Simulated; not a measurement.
# HgO2K2, r2SCAN with spin-orbit coupling: a self-consistent calculation at fixed positions

Program: an electronic-structure code (development build), plane waves with its own PAW datasets. The cell matches entry 1540108 of the Crystallography Open Database, at 1.031 times its volume per atom.

## Input

Lengths are in Å, energies in eV and positions fractional. Keys for the starting density, mixing and convergence are left out.

```yaml
crystal:
  lattice:
    - [0.0, 3.959711, 0.0]
    - [3.959711, 0.0, 0.0]
    - [1.979856, 1.979856, -7.057782]
  atoms:
    - { symbol: Hg, position: [0.0, 0.0, 0.0] }
    - { symbol: O, position: [0.1399, 0.1399, 0.7202] }
    - { symbol: O, position: [0.8601, 0.8601, 0.2798] }
    - { symbol: K, position: [0.3302, 0.3302, 0.3396] }
    - { symbol: K, position: [0.6698, 0.6698, 0.6604] }
kpoints:
  mp_grid: { grid: [5, 5, 3], shift: [0.5, 0.5, 0.5] }
magnetization:
  noncollinear: true
  spin_orbit: true
scf:
  occupations: { method: fermi_dirac }
hamiltonian:
  pseudopotentials: { kind: paw_fr }
  xc: r2scan
basis:
  ecutwfc: 500
```

## Result

- Free energy: -18024.8124 eV per cell, -3604.9625 eV per atom (its zero depends on the PAW datasets)
- Energy extrapolated to zero smearing: -18024.8124 eV per cell
- Valence electrons: 50
- k-points at the start of the run: 24
- Spin: spinor wavefunctions, with every site's spin moment under 0.01 μB

Electrons near each atom are the smooth valence density's integral over a sphere (radii in Å: Hg 1.40, O 0.95, K 1.40). The spheres may overlap, only waves up to 11 Å⁻¹ are summed, and the values aren't ionic charges.

| Atom | Electrons |
|---|---|
| Hg 1 | 18.86 |
| O 2 | 5.61 |
| O 3 | 5.61 |
| K 4 | 7.86 |
| K 5 | 7.86 |

Long-wave Fourier components of the smooth valence density, as its integral over the cell times exp(-iG·r), in electrons:

| h k l | d, Å | Re | Im |
|---|---|---|---|
| 0 0 1 | 7.058 | 7.50 | 0.00 |
| 0 1 0 | 3.812 | 15.4 | 0.00 |
| 0 1 1 | 3.812 | 15.4 | 0.00 |
| 1 0 0 | 3.812 | 15.4 | 0.00 |
| 1 0 1 | 3.812 | 15.4 | 0.00 |
| 0 0 2 | 3.529 | -0.51 | 0.00 |
| 0 1 2 | 3.030 | 14.7 | 0.00 |
| 0 1 -1 | 3.030 | 14.7 | 0.00 |
| 1 0 2 | 3.030 | 14.7 | 0.00 |
| 1 0 -1 | 3.030 | 14.7 | 0.00 |
| 1 -1 0 | 2.800 | 29.7 | 0.00 |
| 1 1 1 | 2.800 | 29.7 | 0.00 |
| 1 -1 1 | 2.603 | 4.66 | 0.00 |
| 1 -1 -1 | 2.603 | 4.66 | 0.00 |

This state isn't known to be the ground state.
